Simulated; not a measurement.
# Mg2, r2SCAN: a self-consistent calculation at fixed positions

Program: an electronic-structure code (development build), plane waves with its own PAW datasets. The system is an isolated atom, molecule or cluster in a periodic box.

## Input

Lengths are in Å, energies in eV and positions fractional. Keys for the starting density, mixing and convergence are left out.

```yaml
crystal:
  lattice:
    - [10.54527, 0.0, 0.0]
    - [0.0, 11.5813, 0.0]
    - [0.0, 0.0, 12.803558]
  atoms:
    - { symbol: Mg, position: [0.763524, 0.69446, 0.247241] }
    - { symbol: Mg, position: [0.859439, 0.71084, 0.986467] }
kpoints:
  mp_grid: { grid: [1, 1, 1], shift: [0.0, 0.0, 0.0] }
magnetization:
  spin_polarized: false
scf:
  occupations: { method: gaussian, width: 0.0268 }
  lower_state_search: "off"
hamiltonian:
  pseudopotentials: { kind: paw }
  xc: r2scan
basis:
  ecutwfc: 500
```

## Result

- Free energy: -3849.5144 eV per cell, -1924.7572 eV per atom (its zero depends on the PAW datasets)
- Energy extrapolated to zero smearing: -3849.5144 eV per cell
- Valence electrons: 20
- k-points at the start of the run: 1
- Spin: not polarised

Electrons near each atom are the smooth valence density's integral over a sphere (radii in Å: Mg 1.40). The spheres may overlap, only waves up to 11 Å⁻¹ are summed, and the values aren't ionic charges.

| Atom | Electrons |
|---|---|
| Mg 1 | 8.69 |
| Mg 2 | 8.69 |

Long-wave Fourier components of the smooth valence density, as its integral over the cell times exp(-iG·r), in electrons:

| h k l | d, Å | Re | Im |
|---|---|---|---|
| 0 0 1 | 12.804 | 9.80 | -8.84 |
| 0 1 0 | 11.581 | -5.64 | 18.4 |
| 1 0 0 | 10.545 | 6.88 | 16.9 |
| 0 1 1 | 8.589 | 5.69 | 12.2 |
| 0 1 -1 | 8.589 | -10.3 | 6.18 |
| 1 0 1 | 8.140 | 14.6 | 7.04 |
| 1 0 -1 | 8.140 | -2.75 | 7.57 |
| 1 1 0 | 7.797 | -17.3 | 1.54 |
| 1 -1 0 | 7.797 | 13.9 | -11.3 |
| 1 1 1 | 6.660 | -11.0 | 11.8 |
| 1 1 -1 | 6.660 | -5.57 | -4.20 |
| 1 -1 1 | 6.660 | 2.31 | -15.0 |
| 1 -1 -1 | 6.660 | 8.64 | 0.44 |
| 0 0 2 | 6.402 | -0.13 | 1.23 |

This state isn't known to be the ground state.
